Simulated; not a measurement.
# FeF6Rb2K, r2SCAN: a self-consistent calculation at fixed positions

Program: an electronic-structure code (development build), plane waves with its own PAW datasets. The cell is a slab in vacuum. It was generated, and needn't be a real material.

## Input

Lengths are in Å, energies in eV and positions fractional. Keys for the starting density, mixing and convergence are left out.

```yaml
crystal:
  lattice:
    - [6.203773, 0.0, 0.0]
    - [3.043392, -5.503798, 0.0]
    - [0.0, 0.0, 12.301442]
  atoms:
    - { symbol: Fe, position: [0.307951, 0.290726, 0.394359] }
    - { symbol: F, position: [0.480061, 0.400599, 0.289468] }
    - { symbol: F, position: [0.251654, 0.819337, 0.065208] }
    - { symbol: F, position: [0.830266, 0.821722, 0.045023] }
    - { symbol: F, position: [0.03472, 0.429484, 0.272314] }
    - { symbol: F, position: [0.80158, 0.273652, 0.038418] }
    - { symbol: F, position: [0.453135, 0.976967, 0.296982] }
    - { symbol: Rb, position: [0.327176, 0.307264, 0.057436] }
    - { symbol: Rb, position: [0.017608, 0.914919, 0.269184] }
    - { symbol: K, position: [0.687364, 0.579899, 0.16746] }
kpoints:
  mp_grid: { grid: [4, 3, 1], shift: [0.5, 0.5, 0.0] }
magnetization:
  spin_polarized: false
scf:
  occupations: { method: fermi_dirac }
  lower_state_search: "off"
hamiltonian:
  pseudopotentials: { kind: paw }
  xc: r2scan
basis:
  ecutwfc: 500
```

## Result

- Free energy: -17441.8224 eV per cell, -1744.1822 eV per atom (its zero depends on the PAW datasets)
- Energy extrapolated to zero smearing: -17441.6923 eV per cell
- Valence electrons: 85
- k-points at the start of the run: 6
- Spin: not polarised

Electrons near each atom are the smooth valence density's integral over a sphere (radii in Å: Fe 1.40, F 0.96, Rb 1.40, K 1.40). The spheres may overlap, only waves up to 11 Å⁻¹ are summed, and the values aren't ionic charges.

| Atom | Electrons |
|---|---|
| Fe 1 | 15.02 |
| F 2 | 6.66 |
| F 3 | 6.56 |
| F 4 | 6.54 |
| F 5 | 6.67 |
| F 6 | 6.58 |
| F 7 | 6.64 |
| Rb 8 | 7.44 |
| Rb 9 | 7.44 |
| K 10 | 7.95 |

Long-wave Fourier components of the smooth valence density, as its integral over the cell times exp(-iG·r), in electrons:

| h k l | d, Å | Re | Im |
|---|---|---|---|
| 0 0 1 | 12.301 | 14.6 | -55.1 |
| 0 0 2 | 6.151 | -3.85 | 1.65 |
| 0 1 0 | 5.504 | -6.50 | -13.1 |
| 1 0 0 | 5.429 | -5.39 | -11.6 |
| 1 1 0 | 5.380 | -9.88 | 8.31 |
| 0 1 1 | 5.024 | -5.72 | 17.8 |
| 0 1 -1 | 5.024 | 8.81 | 5.96 |
| 1 0 1 | 4.967 | -2.02 | 19.2 |
| 1 0 -1 | 4.967 | 15.2 | 9.73 |
| 1 1 1 | 4.929 | 15.7 | 2.05 |
| 1 1 -1 | 4.929 | 9.60 | -13.8 |
| 0 1 2 | 4.101 | 20.6 | -2.46 |
| 0 1 -2 | 4.101 | -12.9 | -3.71 |
| 0 0 3 | 4.101 | 26.7 | -11.8 |

This state isn't known to be the ground state.
